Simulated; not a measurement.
# Cd6Nb2, PBE: a self-consistent calculation at fixed positions

Program: an electronic-structure code (development build), plane waves with its own PAW datasets. The cell is strained, with displaced atoms. It was generated, and needn't be a real material.

## Input

Lengths are in Å, energies in eV and positions fractional. Keys for the starting density, mixing and convergence are left out.

```yaml
crystal:
  lattice:
    - [8.334833, 0.076995, 0.017515]
    - [0.038497, 4.100445, 0.025676]
    - [0.008757, 0.025676, 4.226797]
  atoms:
    - { symbol: Cd, position: [0.013082, 0.536427, 0.496409] }
    - { symbol: Cd, position: [0.502193, 0.492709, 0.421135] }
    - { symbol: Cd, position: [0.261231, 0.957039, 0.494544] }
    - { symbol: Cd, position: [0.751686, 0.058864, 0.467208] }
    - { symbol: Cd, position: [0.270514, 0.531262, 0.964988] }
    - { symbol: Cd, position: [0.744352, 0.471206, 0.032978] }
    - { symbol: Nb, position: [0.99557, 0.986413, 0.995872] }
    - { symbol: Nb, position: [0.482751, 0.025014, 0.015361] }
kpoints:
  mp_grid: { grid: [2, 5, 4], shift: [0.0, 0.5, 0.5] }
magnetization:
  spin_polarized: false
scf:
  occupations: { method: fermi_dirac }
  lower_state_search: "off"
hamiltonian:
  pseudopotentials: { kind: paw }
  xc: pbe
basis:
  ecutwfc: 420
```

## Result

- Free energy: -58627.4201 eV per cell, -7328.4275 eV per atom (its zero depends on the PAW datasets)
- Energy extrapolated to zero smearing: -58627.3552 eV per cell
- Valence electrons: 146
- k-points at the start of the run: 20
- Spin: not polarised

Electrons near each atom are the smooth valence density's integral over a sphere (radii in Å: Cd 1.40, Nb 1.40). The spheres may overlap, only waves up to 11 Å⁻¹ are summed, and the values aren't ionic charges.

| Atom | Electrons |
|---|---|
| Cd 1 | 19.00 |
| Cd 2 | 19.17 |
| Cd 3 | 19.10 |
| Cd 4 | 19.05 |
| Cd 5 | 19.13 |
| Cd 6 | 19.09 |
| Nb 7 | 11.22 |
| Nb 8 | 11.42 |

Long-wave Fourier components of the smooth valence density, as its integral over the cell times exp(-iG·r), in electrons:

| h k l | d, Å | Re | Im |
|---|---|---|---|
| 1 0 0 | 8.334 | -4.21 | -2.05 |
| 0 0 1 | 4.226 | -12.3 | -12.3 |
| 2 0 0 | 4.167 | -13.6 | 4.96 |
| 0 1 0 | 4.100 | -14.6 | 0.97 |
| 1 0 1 | 3.776 | 5.79 | 8.51 |
| 1 0 -1 | 3.763 | -12.3 | -6.86 |
| 1 1 0 | 3.706 | 17.4 | 5.27 |
| 1 -1 0 | 3.652 | -13.2 | -5.75 |
| 2 0 1 | 2.973 | -12.1 | 0.55 |
| 2 0 -1 | 2.961 | -10.3 | 8.59 |
| 0 1 1 | 2.961 | -15.1 | 1.38 |
| 2 1 0 | 2.950 | -13.1 | 7.06 |
| 0 1 -1 | 2.925 | -10.6 | -4.56 |
| 2 -1 0 | 2.896 | -12.0 | 0.82 |

This state isn't known to be the ground state.
